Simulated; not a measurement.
# Er8Re8Sb8, a composed functional: a self-consistent calculation at fixed positions

Program: an electronic-structure code (development build), plane waves with its own PAW datasets. The cell is disordered. It was generated, and needn't be a real material.

## Input

Lengths are in Å, energies in eV and positions fractional. Keys for the starting density, mixing and convergence are left out.

```yaml
crystal:
  lattice:
    - [5.939303, -1.338738, 0.538385]
    - [0.568433, 8.691518, 0.408135]
    - [0.377958, -0.319191, 10.12795]
  atoms:
    - { symbol: Er, position: [0.205813, 0.614182, 0.460359] }
    - { symbol: Er, position: [0.466639, 0.54391, 0.711547] }
    - { symbol: Er, position: [0.252301, 0.129974, 0.984056] }
    - { symbol: Er, position: [0.748348, 0.095652, 0.491146] }
    - { symbol: Er, position: [0.016104, 0.287405, 0.701438] }
    - { symbol: Er, position: [0.039807, 0.82705, 0.255647] }
    - { symbol: Er, position: [0.520382, 0.65795, 0.174976] }
    - { symbol: Er, position: [0.439969, 0.090435, 0.246775] }
    - { symbol: Re, position: [0.965632, 0.661078, 0.024033] }
    - { symbol: Re, position: [0.674297, 0.371732, 0.898911] }
    - { symbol: Re, position: [0.313817, 0.920518, 0.562911] }
    - { symbol: Re, position: [0.838937, 0.973008, 0.80412] }
    - { symbol: Re, position: [0.731819, 0.381961, 0.156202] }
    - { symbol: Re, position: [0.908187, 0.124599, 0.204664] }
    - { symbol: Re, position: [0.886253, 0.809499, 0.580753] }
    - { symbol: Re, position: [0.444556, 0.155562, 0.715515] }
    - { symbol: Sb, position: [0.926192, 0.377966, 0.369624] }
    - { symbol: Sb, position: [0.617682, 0.7977, 0.408595] }
    - { symbol: Sb, position: [0.138434, 0.427358, 0.929864] }
    - { symbol: Sb, position: [0.207291, 0.188515, 0.466793] }
    - { symbol: Sb, position: [0.533586, 0.402401, 0.465628] }
    - { symbol: Sb, position: [0.205864, 0.378704, 0.16525] }
    - { symbol: Sb, position: [0.938381, 0.627372, 0.773565] }
    - { symbol: Sb, position: [0.510107, 0.762946, 0.912643] }
kpoints:
  mp_grid: { grid: [3, 2, 2], shift: [0.0, 0.5, 0.0] }
magnetization:
  spin_polarized: false
scf:
  occupations: { method: fermi_dirac }
  lower_state_search: "off"
hamiltonian:
  pseudopotentials: { kind: paw }
  xc: { exchange: b88, correlation: pbe }
basis:
  ecutwfc: 420
```

## Result

- Free energy: -236215.3560 eV per cell, -9842.3065 eV per atom (its zero depends on the PAW datasets)
- Energy extrapolated to zero smearing: -236213.3446 eV per cell
- Valence electrons: 416
- k-points at the start of the run: 6
- Spin: not polarised

Electrons near each atom are the smooth valence density's integral over a sphere (radii in Å: Er 1.40, Re 1.40, Sb 1.40). The spheres may overlap, only waves up to 11 Å⁻¹ are summed, and the values aren't ionic charges.

| Atom | Electrons |
|---|---|
| Er 1 | 20.39 |
| Er 2 | 20.28 |
| Er 3 | 20.22 |
| Er 4 | 20.49 |
| Er 5 | 20.34 |
| Er 6 | 20.22 |
| Er 7 | 20.29 |
| Er 8 | 20.29 |
| Re 9 | 13.60 |
| Re 10 | 13.51 |
| Re 11 | 13.63 |
| Re 12 | 13.29 |
| Re 13 | 13.69 |
| Re 14 | 13.70 |
| Re 15 | 13.78 |
| Re 16 | 13.43 |
| Sb 17 | 13.79 |
| Sb 18 | 13.65 |
| Sb 19 | 13.60 |
| Sb 20 | 13.62 |
| Sb 21 | 13.50 |
| Sb 22 | 13.61 |
| Sb 23 | 13.44 |
| Sb 24 | 13.23 |

Long-wave Fourier components of the smooth valence density, as its integral over the cell times exp(-iG·r), in electrons:

| h k l | d, Å | Re | Im |
|---|---|---|---|
| 0 0 1 | 10.045 | -24.1 | -12.8 |
| 0 1 0 | 8.614 | -15.0 | -19.3 |
| 0 1 1 | 6.666 | -19.1 | -17.9 |
| 0 1 -1 | 6.418 | -27.9 | 8.99 |
| 1 0 0 | 5.987 | 5.68 | -8.95 |
| 1 0 1 | 5.479 | -1.17 | -1.99 |
| 1 -1 0 | 5.316 | 12.5 | 11.9 |
| 0 0 2 | 5.023 | -9.75 | 1.36 |
| 1 -1 1 | 4.898 | 6.64 | -6.97 |
| 1 0 -1 | 4.861 | 7.65 | -6.98 |
| 1 1 0 | 4.594 | -11.5 | -2.38 |
| 1 -1 -1 | 4.522 | 25.9 | -33.2 |
| 0 1 2 | 4.413 | -0.70 | 0.51 |
| 1 1 1 | 4.390 | -27.4 | -37.1 |

This state isn't known to be the ground state.
